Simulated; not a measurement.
# Ho2Cs2Se6Zn, PBE: a self-consistent calculation at fixed positions

Program: an electronic-structure code (development build), plane waves with its own PAW datasets. The cell is a crystal's, with a point defect. It was generated, and needn't be a real material.

## Input

Lengths are in Å, energies in eV and positions fractional. Keys for the starting density, mixing and convergence are left out.

```yaml
crystal:
  lattice:
    - [4.106092, 0.026006, 0.033955]
    - [2.003226, -7.613018, 0.026399]
    - [-0.089647, 0.012985, -10.989896]
  atoms:
    - { symbol: Ho, position: [0.976654, 0.007374, 0.002641] }
    - { symbol: Ho, position: [0.018357, 0.007575, 0.499944] }
    - { symbol: Cs, position: [0.727106, 0.521426, 0.759754] }
    - { symbol: Cs, position: [0.294919, 0.480035, 0.255226] }
    - { symbol: Se, position: [0.376944, 0.238763, 0.932644] }
    - { symbol: Se, position: [0.59857, 0.766113, 0.450669] }
    - { symbol: Se, position: [0.622964, 0.75429, 0.058497] }
    - { symbol: Se, position: [0.378117, 0.251981, 0.556069] }
    - { symbol: Se, position: [0.037438, 0.897288, 0.764979] }
    - { symbol: Se, position: [0.962347, 0.120102, 0.253946] }
    - { symbol: Zn, position: [0.467438, 0.090265, 0.748226] }
kpoints:
  mp_grid: { grid: [5, 3, 2], shift: [0.0, 0.5, 0.0] }
magnetization:
  spin_polarized: false
scf:
  occupations: { method: fermi_dirac }
  lower_state_search: "off"
hamiltonian:
  pseudopotentials: { kind: paw }
  xc: pbe
basis:
  ecutwfc: 420
```

## Result

- Free energy: -70121.4651 eV per cell, -6374.6786 eV per atom (its zero depends on the PAW datasets)
- Energy extrapolated to zero smearing: -70120.7738 eV per cell
- Valence electrons: 168
- k-points at the start of the run: 16
- Spin: not polarised

Electrons near each atom are the smooth valence density's integral over a sphere (radii in Å: Ho 1.40, Cs 1.40, Se 1.40, Zn 1.40). The spheres may overlap, only waves up to 11 Å⁻¹ are summed, and the values aren't ionic charges.

| Atom | Electrons |
|---|---|
| Ho 1 | 18.91 |
| Ho 2 | 18.90 |
| Cs 3 | 6.70 |
| Cs 4 | 6.70 |
| Se 5 | 15.13 |
| Se 6 | 14.92 |
| Se 7 | 14.88 |
| Se 8 | 15.04 |
| Se 9 | 15.11 |
| Se 10 | 14.88 |
| Zn 11 | 11.44 |

Long-wave Fourier components of the smooth valence density, as its integral over the cell times exp(-iG·r), in electrons:

| h k l | d, Å | Re | Im |
|---|---|---|---|
| 0 0 1 | 10.989 | 0.46 | 12.5 |
| 0 1 0 | 7.625 | 58.9 | -8.97 |
| 0 1 -1 | 6.272 | -5.45 | -8.07 |
| 0 1 1 | 6.257 | 6.65 | 11.0 |
| 0 0 2 | 5.494 | 27.0 | 3.87 |
| 0 1 -2 | 4.463 | 15.6 | 4.57 |
| 0 1 2 | 4.452 | 18.3 | 8.85 |
| 1 0 0 | 3.977 | 7.02 | -2.73 |
| 1 1 0 | 3.951 | 10.1 | 0.43 |
| 0 2 0 | 3.813 | -1.91 | -10.2 |
| 1 0 -1 | 3.758 | -8.56 | 14.8 |
| 1 1 -1 | 3.738 | 18.2 | 14.2 |
| 1 0 1 | 3.722 | 13.6 | -3.78 |
| 1 1 1 | 3.699 | -18.1 | -5.94 |

This state isn't known to be the ground state.
